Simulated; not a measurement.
# Pt3BLa, a composed functional: a self-consistent calculation at fixed positions

Program: an electronic-structure code (development build), plane waves with its own PAW datasets. The cell is a known structure type with other elements put in, then strained and with its atoms displaced. It was generated, and needn't be a real material.

## Input

Lengths are in Å, energies in eV and positions fractional. Keys for the starting density, mixing and convergence are left out.

```yaml
crystal:
  lattice:
    - [4.206985, 0.076271, -0.011846]
    - [0.076271, 3.893682, 0.039467]
    - [-0.014989, 0.04994, 4.808077]
  atoms:
    - { symbol: Pt, position: [0.511227, 0.511297, 0.113918] }
    - { symbol: B, position: [0.488161, 0.496778, 0.671508] }
    - { symbol: Pt, position: [0.011651, 0.488704, 0.498889] }
    - { symbol: Pt, position: [0.494517, 0.986387, 0.490457] }
    - { symbol: La, position: [0.977466, 0.997546, 0.990645] }
kpoints:
  mp_grid: { grid: [3, 3, 3], shift: [0, 0, 0] }
magnetization:
  spin_polarized: false
scf:
  occupations: { method: fermi_dirac }
hamiltonian:
  pseudopotentials: { kind: paw }
  xc: { exchange: pbe, correlation: pbe, exx: { coeff: 0.422 } }
basis:
  ecutwfc: 420
```

## Result

The hybrid ran on the mesh above. Its free energy and density were then corrected to a 4×5×4 mesh, by adding the change that a PBE run showed between the two meshes.

- Free energy: -43982.6957 eV per cell, -8796.5391 eV per atom (its zero depends on the PAW datasets)
- Valence electrons: 68
- k-points at the start of the run: 14
- Spin: not polarised

Electrons near each atom are the smooth valence density's integral over a sphere (radii in Å: Pt 1.40, B 1.15, La 1.40). The spheres may overlap, only waves up to 11 Å⁻¹ are summed, and the values aren't ionic charges.

| Atom | Electrons |
|---|---|
| Pt 1 | 17.44 |
| B 2 | 3.12 |
| Pt 3 | 17.25 |
| Pt 4 | 17.38 |
| La 5 | 8.28 |

Long-wave Fourier components of the smooth valence density, as the integral over the cell of the density times exp(-iG·r), in electrons:

| h k l | d, Å | Re | Im |
|---|---|---|---|
| 0 0 1 | 4.807 | -12.1 | -8.22 |
| 1 0 0 | 4.205 | -9.59 | 0.24 |
| 0 1 0 | 3.891 | -9.30 | 1.19 |
| 1 0 -1 | 3.175 | -4.37 | -4.47 |
| 1 0 1 | 3.155 | -3.24 | 9.50 |
| 0 1 1 | 3.055 | -3.12 | 6.15 |
| 0 1 -1 | 2.994 | -4.31 | -5.05 |
| 1 1 0 | 2.911 | -5.61 | -2.04 |
| 1 -1 0 | 2.804 | -5.39 | 2.52 |
| 1 1 1 | 2.502 | 25.8 | -3.76 |
| 1 1 -1 | 2.478 | 27.4 | 4.63 |
| 1 -1 -1 | 2.442 | 26.0 | 2.75 |
| 0 0 2 | 2.404 | 20.1 | -7.71 |
| 1 -1 1 | 2.402 | 25.3 | -5.50 |

This state isn't known to be the ground state.
